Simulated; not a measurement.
# BSiFe2Cl6, a composed functional: a self-consistent calculation at fixed positions

Program: an electronic-structure code (development build), plane waves with its own PAW datasets. The cell is a crystal's, with a point defect. It was generated, and needn't be a real material.

## Input

Lengths are in Å, energies in eV and positions fractional. Keys for the starting density, mixing and convergence are left out.

```yaml
crystal:
  lattice:
    - [3.254376, 5.345061, -0.116251]
    - [-2.979537, 5.186383, -0.117797]
    - [-0.089999, -3.651597, 6.513658]
  atoms:
    - { symbol: B, position: [0.257353, 0.246882, 0.729178] }
    - { symbol: Si, position: [0.747289, 0.758249, 0.2503] }
    - { symbol: Fe, position: [0.982106, 0.023652, 0.99468] }
    - { symbol: Fe, position: [0.520376, 0.493629, 0.493789] }
    - { symbol: Cl, position: [0.529523, 0.967664, 0.75693] }
    - { symbol: Cl, position: [0.247475, 0.555146, 0.754097] }
    - { symbol: Cl, position: [0.971969, 0.219371, 0.746476] }
    - { symbol: Cl, position: [0.476382, 0.045707, 0.268069] }
    - { symbol: Cl, position: [0.747959, 0.452476, 0.259156] }
    - { symbol: Cl, position: [0.030753, 0.743536, 0.252916] }
kpoints:
  mp_grid: { grid: [4, 4, 3], shift: [0.0, 0.0, 0.5] }
magnetization:
  spin_polarized: false
scf:
  occupations: { method: cold, width: 0.2206 }
  lower_state_search: "off"
hamiltonian:
  pseudopotentials: { kind: paw }
  xc: { exchange: { rpbe: 0.55, b88: 0.45 }, correlation: lyp }
basis:
  ecutwfc: 420
```

## Result

- Free energy: -16268.1069 eV per cell, -1626.8107 eV per atom (its zero depends on the PAW datasets)
- Energy extrapolated to zero smearing: -16268.1038 eV per cell
- Valence electrons: 81
- k-points at the start of the run: 26
- Spin: not polarised

Electrons near each atom are the smooth valence density's integral over a sphere (radii in Å: B 1.15, Si 1.40, Fe 1.40, Cl 1.28). The spheres may overlap, only waves up to 11 Å⁻¹ are summed, and the values aren't ionic charges.

| Atom | Electrons |
|---|---|
| B 1 | 3.37 |
| Si 2 | 6.05 |
| Fe 3 | 15.13 |
| Fe 4 | 15.16 |
| Cl 5 | 6.41 |
| Cl 6 | 6.37 |
| Cl 7 | 6.28 |
| Cl 8 | 6.60 |
| Cl 9 | 6.49 |
| Cl 10 | 6.59 |

Long-wave Fourier components of the smooth valence density, as its integral over the cell times exp(-iG·r), in electrons:

| h k l | d, Å | Re | Im |
|---|---|---|---|
| 0 0 1 | 6.431 | -1.17 | -0.44 |
| 1 0 0 | 5.246 | -0.09 | 3.86 |
| 1 1 -1 | 5.130 | -0.39 | -0.35 |
| 0 1 0 | 5.027 | 1.05 | -2.50 |
| 1 0 -1 | 4.811 | 16.3 | -1.35 |
| 0 1 -1 | 4.652 | 18.1 | -3.15 |
| 1 1 0 | 4.532 | 18.6 | -0.79 |
| 1 1 -2 | 3.635 | 32.0 | -3.62 |
| 1 0 1 | 3.584 | 33.7 | 0.88 |
| 0 1 1 | 3.507 | 31.3 | 1.23 |
| 0 0 2 | 3.216 | -1.18 | 3.13 |
| 1 0 -2 | 3.187 | 0.74 | 4.13 |
| 0 1 -2 | 3.143 | -0.57 | -2.45 |
| 2 1 -1 | 3.124 | 15.8 | -3.58 |

This state isn't known to be the ground state.
